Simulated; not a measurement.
# Gd2ZnSe2O6, PBE: a self-consistent calculation at fixed positions

Program: an electronic-structure code (development build), plane waves with its own PAW datasets. The cell is a known structure type with other elements put in, then strained and with its atoms displaced. It was generated, and needn't be a real material.

## Input

Lengths are in Å, energies in eV and positions fractional. Keys for the starting density, mixing and convergence are left out.

```yaml
crystal:
  lattice:
    - [5.497146, -0.003785, 0.00934]
    - [-2.751851, 4.745068, 0.012259]
    - [0.01254, -3.140443, 6.064831]
  atoms:
    - { symbol: Gd, position: [0.804156, 0.592038, 0.399997] }
    - { symbol: Gd, position: [0.205721, 0.391483, 0.596904] }
    - { symbol: Zn, position: [0.990719, 0.989257, 0.99626] }
    - { symbol: Se, position: [0.629887, 0.253723, 0.888909] }
    - { symbol: Se, position: [0.365566, 0.742908, 0.133449] }
    - { symbol: O, position: [0.744223, 0.032672, 0.774564] }
    - { symbol: O, position: [0.748762, 0.480316, 0.764719] }
    - { symbol: O, position: [0.262757, 0.004954, 0.75661] }
    - { symbol: O, position: [0.24651, 0.961316, 0.23098] }
    - { symbol: O, position: [0.711175, 0.984932, 0.234699] }
    - { symbol: O, position: [0.235609, 0.506763, 0.228585] }
kpoints:
  mp_grid: { grid: [4, 4, 3], shift: [0.5, 0.5, 0.5] }
magnetization:
  spin_polarized: false
scf:
  occupations: { method: fermi_dirac }
  lower_state_search: "off"
hamiltonian:
  pseudopotentials: { kind: paw }
  xc: pbe
basis:
  ecutwfc: 420
```

## Result

- Free energy: -36307.1072 eV per cell, -3300.6461 eV per atom (its zero depends on the PAW datasets)
- Energy extrapolated to zero smearing: -36306.2726 eV per cell
- Valence electrons: 116
- k-points at the start of the run: 24
- Spin: not polarised

Electrons near each atom are the smooth valence density's integral over a sphere (radii in Å: Gd 1.40, Zn 1.40, Se 1.40, O 0.95). The spheres may overlap, only waves up to 11 Å⁻¹ are summed, and the values aren't ionic charges.

| Atom | Electrons |
|---|---|
| Gd 1 | 15.93 |
| Gd 2 | 15.90 |
| Zn 3 | 11.18 |
| Se 4 | 17.58 |
| Se 5 | 18.59 |
| O 6 | 5.92 |
| O 7 | 5.83 |
| O 8 | 5.73 |
| O 9 | 5.94 |
| O 10 | 5.87 |
| O 11 | 6.00 |

Long-wave Fourier components of the smooth valence density, as its integral over the cell times exp(-iG·r), in electrons:

| h k l | d, Å | Re | Im |
|---|---|---|---|
| 0 0 1 | 6.076 | 9.67 | -1.36 |
| 1 0 0 | 4.607 | -0.51 | -0.03 |
| 1 -1 0 | 4.606 | -4.74 | -1.06 |
| 0 1 -1 | 4.582 | -2.86 | -0.80 |
| 0 1 0 | 4.220 | -2.60 | -0.38 |
| 1 -1 1 | 4.218 | -2.55 | 2.91 |
| 1 0 -1 | 4.203 | -0.71 | 1.47 |
| 1 0 1 | 3.300 | -16.1 | 2.07 |
| 1 -1 -1 | 3.292 | -16.9 | -2.45 |
| 0 1 -2 | 3.274 | -16.5 | -3.29 |
| 0 0 2 | 3.038 | -9.59 | -0.19 |
| 0 1 1 | 2.901 | 46.5 | 1.29 |
| 1 -1 2 | 2.893 | 47.2 | -2.48 |
| 1 0 -2 | 2.884 | 47.4 | 1.46 |

This state isn't known to be the ground state.
